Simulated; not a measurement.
# Cr31, r2SCAN: a self-consistent calculation at fixed positions

Program: an electronic-structure code (development build), plane waves with its own PAW datasets. The cell is a crystal's, with a point defect. It was generated, and needn't be a real material.

## Input

Lengths are in Å, energies in eV and positions fractional. Keys for the starting density, mixing and convergence are left out.

```yaml
crystal:
  lattice:
    - [1.265792, 6.842922, 0.040629]
    - [-6.583087, 2.329881, 0.030151]
    - [1.309792, -2.240398, 8.170193]
  atoms:
    - { symbol: Cr, position: [0.230904, 0.06986, 0.126979] }
    - { symbol: Cr, position: [0.490403, 0.325545, 0.121526] }
    - { symbol: Cr, position: [0.738466, 0.566706, 0.126066] }
    - { symbol: Cr, position: [0.739185, 0.081566, 0.627036] }
    - { symbol: Cr, position: [0.867919, 0.206598, 0.127498] }
    - { symbol: Cr, position: [0.996734, 0.318438, 0.619514] }
    - { symbol: Cr, position: [0.121769, 0.447753, 0.124748] }
    - { symbol: Cr, position: [0.247669, 0.56745, 0.624706] }
    - { symbol: Cr, position: [0.369501, 0.691914, 0.117495] }
    - { symbol: Cr, position: [0.493665, 0.823367, 0.621514] }
    - { symbol: Cr, position: [0.623676, 0.944059, 0.1235] }
    - { symbol: Cr, position: [0.363299, 0.206796, 0.63241] }
    - { symbol: Cr, position: [0.607832, 0.440509, 0.6226] }
    - { symbol: Cr, position: [0.864122, 0.701195, 0.623167] }
    - { symbol: Cr, position: [0.1123, 0.949428, 0.617564] }
    - { symbol: Cr, position: [0.890875, 0.057289, 0.376712] }
    - { symbol: Cr, position: [0.138912, 0.301539, 0.370323] }
    - { symbol: Cr, position: [0.397618, 0.553492, 0.383319] }
    - { symbol: Cr, position: [0.635959, 0.81232, 0.375199] }
    - { symbol: Cr, position: [0.383418, 0.067717, 0.874435] }
    - { symbol: Cr, position: [0.504582, 0.179729, 0.36999] }
    - { symbol: Cr, position: [0.633094, 0.313221, 0.876509] }
    - { symbol: Cr, position: [0.755801, 0.432172, 0.38146] }
    - { symbol: Cr, position: [0.878122, 0.553882, 0.877166] }
    - { symbol: Cr, position: [0.008251, 0.66025, 0.375794] }
    - { symbol: Cr, position: [0.126127, 0.797942, 0.874707] }
    - { symbol: Cr, position: [0.251802, 0.917997, 0.373571] }
    - { symbol: Cr, position: [0.01288, 0.175053, 0.87766] }
    - { symbol: Cr, position: [0.253421, 0.423992, 0.865608] }
    - { symbol: Cr, position: [0.509976, 0.678986, 0.882365] }
    - { symbol: Cr, position: [0.751543, 0.927213, 0.881756] }
kpoints:
  mp_grid: { grid: [3, 3, 3], shift: [0.0, 0.0, 0.5] }
magnetization:
  spin_polarized: false
scf:
  occupations: { method: methfessel_paxton, width: 0.0218 }
  lower_state_search: "off"
hamiltonian:
  pseudopotentials: { kind: paw }
  xc: r2scan
basis:
  ecutwfc: 500
```

## Result

- Free energy: -104834.9921 eV per cell, -3381.7739 eV per atom (its zero depends on the PAW datasets)
- Energy extrapolated to zero smearing: -104834.9917 eV per cell
- Valence electrons: 434
- k-points at the start of the run: 14
- Spin: not polarised

Electrons near each atom are the smooth valence density's integral over a sphere (radii in Å: Cr 1.40). The spheres may overlap, only waves up to 11 Å⁻¹ are summed, and the values aren't ionic charges.

| Atom | Electrons |
|---|---|
| Cr 1 | 13.70 |
| Cr 2 | 13.81 |
| Cr 3 | 13.81 |
| Cr 4 | 13.76 |
| Cr 5 | 13.75 |
| Cr 6 | 13.82 |
| Cr 7 | 13.70 |
| Cr 8 | 13.84 |
| Cr 9 | 13.73 |
| Cr 10 | 13.76 |
| Cr 11 | 13.70 |
| Cr 12 | 13.89 |
| Cr 13 | 13.88 |
| Cr 14 | 13.76 |
| Cr 15 | 13.77 |
| Cr 16 | 13.71 |
| Cr 17 | 13.87 |
| Cr 18 | 13.85 |
| Cr 19 | 13.78 |
| Cr 20 | 13.77 |
| Cr 21 | 13.77 |
| Cr 22 | 13.87 |
| Cr 23 | 13.84 |
| Cr 24 | 13.67 |
| Cr 25 | 13.71 |
| Cr 26 | 13.62 |
| Cr 27 | 13.66 |
| Cr 28 | 13.77 |
| Cr 29 | 13.91 |
| Cr 30 | 13.83 |
| Cr 31 | 13.68 |

Long-wave Fourier components of the smooth valence density, as its integral over the cell times exp(-iG·r), in electrons:

| h k l | d, Å | Re | Im |
|---|---|---|---|
| 0 0 1 | 8.187 | -9.35 | 8.83 |
| 0 1 0 | 6.758 | -9.92 | -14.8 |
| 1 0 0 | 6.741 | -13.3 | -0.68 |
| 0 1 -1 | 5.812 | 2.56 | -10.1 |
| 1 0 -1 | 5.789 | -9.78 | -5.96 |
| 1 1 0 | 5.063 | -3.92 | -10.6 |
| 1 1 -1 | 5.023 | 6.83 | -9.90 |
| 1 0 1 | 4.767 | -7.80 | 6.93 |
| 0 1 1 | 4.766 | -9.25 | -3.61 |
| 1 -1 0 | 4.527 | 1.21 | 10.9 |
| 0 0 2 | 4.094 | 4.95 | 11.0 |
| 1 -1 1 | 3.966 | 3.76 | 11.3 |
| 1 -1 -1 | 3.958 | -10.2 | 0.70 |
| 0 1 -2 | 3.859 | 9.33 | 0.43 |

This state isn't known to be the ground state.
